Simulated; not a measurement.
# Pd2Rh2F2, PBE0: a self-consistent calculation at fixed positions

Program: an electronic-structure code (development build), plane waves with its own PAW datasets. The cell is a known structure type with other elements put in, at an estimated volume. It was generated, and needn't be a real material.

## Input

Lengths are in Å, energies in eV and positions fractional. Keys for the starting density, mixing and convergence are left out.

```yaml
crystal:
  lattice:
    - [3.33342354, 0.0, 0.0]
    - [0.0, 3.33342354, 0.0]
    - [0.0, 0.0, 5.76079168]
  atoms:
    - { symbol: Pd, position: [0.0, 0.0, 0.0], spin: 1.0 }
    - { symbol: Pd, position: [0.5, 0.5, 0.0], spin: -1.0 }
    - { symbol: Rh, position: [0.0, 0.5, 0.75], spin: 1.0 }
    - { symbol: Rh, position: [0.5, 0.0, 0.25], spin: -1.0 }
    - { symbol: F, position: [0.0, 0.5, 0.357] }
    - { symbol: F, position: [0.5, 0.0, 0.643] }
kpoints:
  mp_grid: { grid: [5, 5, 3], shift: [0, 0, 0] }
magnetization:
  spin_polarized: true
scf:
  occupations: { method: fermi_dirac }
hamiltonian:
  pseudopotentials: { kind: paw }
  xc: pbe0
basis:
  ecutwfc: 420
```

## Result

- Free energy: -28358.3598 eV per cell, -4726.3933 eV per atom (its zero depends on the PAW datasets)
- Energy extrapolated to zero smearing: -28358.3586 eV per cell
- Valence electrons: 84
- k-points at the start of the run: 18
- Spin: collinear, with every site's spin moment under 0.01 μB

Electrons near each atom are the smooth valence density's integral over a sphere (radii in Å: Pd 1.40, Rh 1.40, F 0.96). The spheres may overlap, only waves up to 11 Å⁻¹ are summed, and the values aren't ionic charges.

| Atom | Electrons |
|---|---|
| Pd 1 | 19.16 |
| Pd 2 | 19.16 |
| Rh 3 | 17.25 |
| Rh 4 | 17.25 |
| F 5 | 6.76 |
| F 6 | 6.76 |

Long-wave Fourier components of the smooth valence density, as its integral over the cell times exp(-iG·r), in electrons:

| h k l | d, Å | Re | Im |
|---|---|---|---|
| 0 0 1 | 5.761 | 23.6 | 0.00 |
| 0 1 1 | 2.885 | 0.00 | -12.4 |
| 0 1 -1 | 2.885 | 0.00 | 12.4 |
| 1 0 1 | 2.885 | 0.00 | 12.4 |
| 1 0 -1 | 2.885 | 0.00 | -12.4 |
| 0 0 2 | 2.880 | -0.74 | 0.00 |
| 1 1 0 | 2.357 | -7.82 | 0.00 |
| 1 -1 0 | 2.357 | -7.82 | 0.00 |
| 1 1 1 | 2.182 | 22.2 | 0.00 |
| 1 1 -1 | 2.182 | 22.2 | 0.00 |
| 1 -1 1 | 2.182 | 22.2 | 0.00 |
| 1 -1 -1 | 2.182 | 22.2 | 0.00 |
| 0 1 2 | 2.179 | 0.00 | -8.86 |
| 0 1 -2 | 2.179 | 0.00 | 8.86 |

This state isn't known to be the ground state.
